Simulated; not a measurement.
# O10RbNb3Sr2, PBE +U: a self-consistent calculation at fixed positions

Program: an electronic-structure code (development build), plane waves with its own PAW datasets. The cell is strained, with displaced atoms. It was generated, and needn't be a real material.

## Input

Lengths are in Å, energies in eV and positions fractional. Keys for the starting density, mixing and convergence are left out.

```yaml
crystal:
  lattice:
    - [3.87867119, -0.00067592, -0.00281585]
    - [-0.00067592, 3.87830771, -0.01227717]
    - [-0.01104173, -0.04814211, 15.21933855]
  atoms:
    - { symbol: O, position: [0.99619432, 0.49105902, 0.26173938] }
    - { symbol: O, position: [0.49842322, 0.99827507, 0.26436777] }
    - { symbol: O, position: [0.98898966, 0.5016027, 0.73740813] }
    - { symbol: O, position: [0.50308693, 0.00110485, 0.73465528] }
    - { symbol: O, position: [0.99181357, 0.00025372, 0.39657519] }
    - { symbol: O, position: [0.0196418, 0.990897, 0.59922122] }
    - { symbol: Rb, position: [0.50366107, 0.47239686, 0.50031031] }
    - { symbol: O, position: [0.98724759, 0.48925873, 0.00466514] }
    - { symbol: O, position: [0.52435585, 0.00199162, 0.00217658] }
    - { symbol: Nb, position: [0.9882405, 0.00867442, 0.99633391], spin: 1.0 }
    - { symbol: Nb, position: [0.0064805, 0.0085287, 0.28795826], spin: 1.0 }
    - { symbol: Nb, position: [0.99663311, 0.99709825, 0.71306583], spin: 1.0 }
    - { symbol: Sr, position: [0.49200581, 0.50575905, 0.14581829] }
    - { symbol: Sr, position: [0.49540561, 0.50680674, 0.85083343] }
    - { symbol: O, position: [0.00424133, 0.98367764, 0.12998448] }
    - { symbol: O, position: [0.99349171, 0.01691554, 0.87148124] }
kpoints:
  mp_grid: { grid: [5, 5, 2], shift: [0.0, 0.0, 0.0] }
magnetization:
  spin_polarized: true
scf:
  occupations: { method: fermi_dirac }
hamiltonian:
  pseudopotentials: { kind: paw }
  xc: pbe
  hubbard:
    projectors: all-electron-ortho-atomic
    sites: [{ species: Nb, l: d, u: 3.95, j: 0.55 }]
basis:
  ecutwfc: 420
```

## Result

- Free energy: -29694.8560 eV per cell, -1855.9285 eV per atom (its zero depends on the PAW datasets)
- Energy extrapolated to zero smearing: -29694.8559 eV per cell
- Valence electrons: 128
- k-points at the start of the run: 26
- Spin: collinear, with every site's spin moment under 0.01 μB

Electrons near each atom are the smooth valence density's integral over a sphere (radii in Å: O 0.95, Rb 1.40, Nb 1.40, Sr 1.40). The spheres may overlap, only waves up to 11 Å⁻¹ are summed, and the values aren't ionic charges.

| Atom | Electrons |
|---|---|
| O 1 | 5.83 |
| O 2 | 5.83 |
| O 3 | 5.83 |
| O 4 | 5.83 |
| O 5 | 5.89 |
| O 6 | 5.77 |
| Rb 7 | 7.44 |
| O 8 | 5.85 |
| O 9 | 5.88 |
| Nb 10 | 12.54 |
| Nb 11 | 12.74 |
| Nb 12 | 12.44 |
| Sr 13 | 8.07 |
| Sr 14 | 8.07 |
| O 15 | 5.71 |
| O 16 | 5.77 |

Long-wave Fourier components of the smooth valence density, as its integral over the cell times exp(-iG·r), in electrons:

| h k l | d, Å | Re | Im |
|---|---|---|---|
| 0 0 1 | 15.219 | 18.1 | -0.05 |
| 0 0 2 | 7.609 | -14.5 | -0.07 |
| 0 0 3 | 5.073 | 14.2 | -0.24 |
| 1 0 0 | 3.879 | 28.1 | 1.55 |
| 0 1 0 | 3.878 | 28.2 | -1.59 |
| 0 0 4 | 3.805 | 23.9 | -0.77 |
| 0 1 -1 | 3.764 | 1.40 | 0.13 |
| 1 0 -1 | 3.760 | 2.36 | 1.91 |
| 1 0 1 | 3.757 | 0.98 | 1.60 |
| 0 1 1 | 3.752 | 0.88 | 0.20 |
| 0 1 -2 | 3.464 | -6.83 | -2.02 |
| 1 0 -2 | 3.458 | -4.43 | 0.99 |
| 1 0 2 | 3.454 | -6.40 | 1.95 |
| 0 1 2 | 3.446 | -3.68 | -0.49 |

This state isn't known to be the ground state.
